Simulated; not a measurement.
# As16Pa8, a composed functional: a self-consistent calculation at fixed positions

Program: an electronic-structure code (development build), plane waves with its own PAW datasets. The cell is strained, with displaced atoms. It was generated, and needn't be a real material.

## Input

Lengths are in Å, energies in eV and positions fractional. Keys for the starting density, mixing and convergence are left out.

```yaml
crystal:
  lattice:
    - [8.156749, 4.05463, 0.009013]
    - [0.004454, 8.100351, -0.006222]
    - [0.012416, -0.006371, 8.304904]
  atoms:
    - { symbol: As, position: [0.01132, 0.248304, 0.324825] }
    - { symbol: As, position: [0.993722, 0.766956, 0.32329] }
    - { symbol: As, position: [0.503773, 0.015801, 0.345744] }
    - { symbol: As, position: [0.496104, 0.508971, 0.338365] }
    - { symbol: As, position: [0.266146, 0.385139, 0.674146] }
    - { symbol: As, position: [0.261788, 0.863797, 0.665563] }
    - { symbol: As, position: [0.750087, 0.114299, 0.674462] }
    - { symbol: As, position: [0.742942, 0.621403, 0.668926] }
    - { symbol: As, position: [0.998837, 0.021586, 0.982151] }
    - { symbol: As, position: [0.996756, 0.502456, 0.992203] }
    - { symbol: As, position: [0.513247, 0.248205, 0.006916] }
    - { symbol: As, position: [0.493402, 0.771537, 0.004036] }
    - { symbol: As, position: [0.255548, 0.119534, 0.985091] }
    - { symbol: As, position: [0.237869, 0.633366, 0.004238] }
    - { symbol: As, position: [0.74975, 0.362132, 0.993288] }
    - { symbol: As, position: [0.749712, 0.871731, 0.002177] }
    - { symbol: Pa, position: [0.002401, 0.253642, 0.741423] }
    - { symbol: Pa, position: [0.015679, 0.757483, 0.733777] }
    - { symbol: Pa, position: [0.489046, 0.990541, 0.759266] }
    - { symbol: Pa, position: [0.505253, 0.501113, 0.732974] }
    - { symbol: Pa, position: [0.247481, 0.379095, 0.267108] }
    - { symbol: Pa, position: [0.24365, 0.875088, 0.265001] }
    - { symbol: Pa, position: [0.757653, 0.108588, 0.254843] }
    - { symbol: Pa, position: [0.754689, 0.611263, 0.255984] }
kpoints:
  mp_grid: { grid: [3, 3, 2], shift: [0.0, 0.5, 0.5] }
magnetization:
  spin_polarized: false
scf:
  occupations: { method: fermi_dirac }
  lower_state_search: "off"
hamiltonian:
  pseudopotentials: { kind: paw }
  xc: { exchange: rpw86, correlation: lda }
basis:
  ecutwfc: 420
```

## Result

- Free energy: -189650.6376 eV per cell, -7902.1099 eV per atom (its zero depends on the PAW datasets)
- Energy extrapolated to zero smearing: -189650.3186 eV per cell
- Valence electrons: 344
- k-points at the start of the run: 9
- Spin: not polarised

Electrons near each atom are the smooth valence density's integral over a sphere (radii in Å: As 1.40, Pa 1.40). The spheres may overlap, only waves up to 11 Å⁻¹ are summed, and the values aren't ionic charges.

| Atom | Electrons |
|---|---|
| As 1 | 14.34 |
| As 2 | 14.39 |
| As 3 | 14.24 |
| As 4 | 14.28 |
| As 5 | 14.31 |
| As 6 | 14.41 |
| As 7 | 14.24 |
| As 8 | 14.29 |
| As 9 | 14.31 |
| As 10 | 14.24 |
| As 11 | 14.22 |
| As 12 | 14.32 |
| As 13 | 14.34 |
| As 14 | 14.22 |
| As 15 | 14.29 |
| As 16 | 14.25 |
| Pa 17 | 9.76 |
| Pa 18 | 9.74 |
| Pa 19 | 9.85 |
| Pa 20 | 9.76 |
| Pa 21 | 9.70 |
| Pa 22 | 9.73 |
| Pa 23 | 9.78 |
| Pa 24 | 9.71 |

Long-wave Fourier components of the smooth valence density, as its integral over the cell times exp(-iG·r), in electrons:

| h k l | d, Å | Re | Im |
|---|---|---|---|
| 0 0 1 | 8.305 | 52.3 | 3.37 |
| 1 0 0 | 8.155 | -1.13 | -0.99 |
| 1 1 0 | 7.258 | 3.42 | 0.22 |
| 0 1 0 | 7.252 | 4.24 | 0.63 |
| 1 0 1 | 5.827 | 4.86 | 0.34 |
| 1 0 -1 | 5.810 | 2.03 | 5.08 |
| 0 1 -1 | 5.470 | 4.08 | -2.60 |
| 1 1 -1 | 5.465 | -5.62 | -3.65 |
| 1 1 1 | 5.465 | 1.27 | -0.10 |
| 0 1 1 | 5.455 | 3.59 | -2.91 |
| 2 1 0 | 4.516 | 1.51 | -1.44 |
| 1 -1 0 | 4.512 | -3.14 | 1.87 |
| 0 0 2 | 4.152 | -13.4 | 6.42 |
| 2 0 0 | 4.077 | 0.10 | 0.23 |

This state isn't known to be the ground state.
